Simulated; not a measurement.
# Sc4La6B4, r2SCAN: a self-consistent calculation at fixed positions

Program: an electronic-structure code (development build), plane waves with its own PAW datasets. The cell is a known structure type with other elements put in, at an estimated volume. It was generated, and needn't be a real material.

## Input

Lengths are in Å, energies in eV and positions fractional. Keys for the starting density, mixing and convergence are left out.

```yaml
crystal:
  lattice:
    - [6.952787, 0.0, 0.0]
    - [0.0, 9.506092, 0.0]
    - [0.0, 0.0, 4.416019]
  atoms:
    - { symbol: Sc, position: [0.391, 0.16984, 0.0] }
    - { symbol: Sc, position: [0.609, 0.83016, 0.0] }
    - { symbol: Sc, position: [0.891, 0.33016, 0.0] }
    - { symbol: Sc, position: [0.109, 0.66984, 0.0] }
    - { symbol: La, position: [0.19141, 0.41333, 0.5] }
    - { symbol: La, position: [0.80859, 0.58667, 0.5] }
    - { symbol: La, position: [0.69141, 0.08667, 0.5] }
    - { symbol: La, position: [0.30859, 0.91333, 0.5] }
    - { symbol: La, position: [0.0, 0.0, 0.0] }
    - { symbol: La, position: [0.5, 0.5, 0.0] }
    - { symbol: B, position: [0.0753, 0.1501, 0.5] }
    - { symbol: B, position: [0.9247, 0.8499, 0.5] }
    - { symbol: B, position: [0.5753, 0.3499, 0.5] }
    - { symbol: B, position: [0.4247, 0.6501, 0.5] }
kpoints:
  mp_grid: { grid: [3, 2, 4], shift: [0.5, 0.0, 0.0] }
magnetization:
  spin_polarized: false
scf:
  occupations: { method: fermi_dirac }
  lower_state_search: "off"
hamiltonian:
  pseudopotentials: { kind: paw }
  xc: r2scan
basis:
  ecutwfc: 500
```

## Result

- Free energy: -46771.7095 eV per cell, -3340.8364 eV per atom (its zero depends on the PAW datasets)
- Energy extrapolated to zero smearing: -46771.5156 eV per cell
- Valence electrons: 122
- k-points at the start of the run: 12
- Spin: not polarised

Electrons near each atom are the smooth valence density's integral over a sphere (radii in Å: Sc 1.40, La 1.40, B 1.15). The spheres may overlap, only waves up to 11 Å⁻¹ are summed, and the values aren't ionic charges.

| Atom | Electrons |
|---|---|
| Sc 1 | 9.48 |
| Sc 2 | 9.48 |
| Sc 3 | 9.48 |
| Sc 4 | 9.48 |
| La 5 | 8.51 |
| La 6 | 8.51 |
| La 7 | 8.51 |
| La 8 | 8.51 |
| La 9 | 8.57 |
| La 10 | 8.57 |
| B 11 | 2.54 |
| B 12 | 2.54 |
| B 13 | 2.54 |
| B 14 | 2.54 |

Long-wave Fourier components of the smooth valence density, as its integral over the cell times exp(-iG·r), in electrons:

| h k l | d, Å | Re | Im |
|---|---|---|---|
| 1 1 0 | 5.612 | -2.20 | 0.00 |
| 1 -1 0 | 5.612 | -2.20 | 0.00 |
| 0 2 0 | 4.753 | 6.51 | 0.00 |
| 0 0 1 | 4.416 | 10.9 | 0.00 |
| 1 2 0 | 3.924 | -0.27 | 0.00 |
| 1 -2 0 | 3.924 | 0.27 | 0.00 |
| 2 0 0 | 3.476 | 4.78 | 0.00 |
| 1 1 1 | 3.470 | 1.93 | 0.00 |
| 1 1 -1 | 3.470 | 1.93 | 0.00 |
| 1 -1 1 | 3.470 | 1.93 | 0.00 |
| 1 -1 -1 | 3.470 | 1.93 | 0.00 |
| 2 1 0 | 3.265 | 12.4 | 0.00 |
| 2 -1 0 | 3.265 | -12.4 | 0.00 |
| 0 2 1 | 3.235 | -11.5 | 0.00 |

This state isn't known to be the ground state.
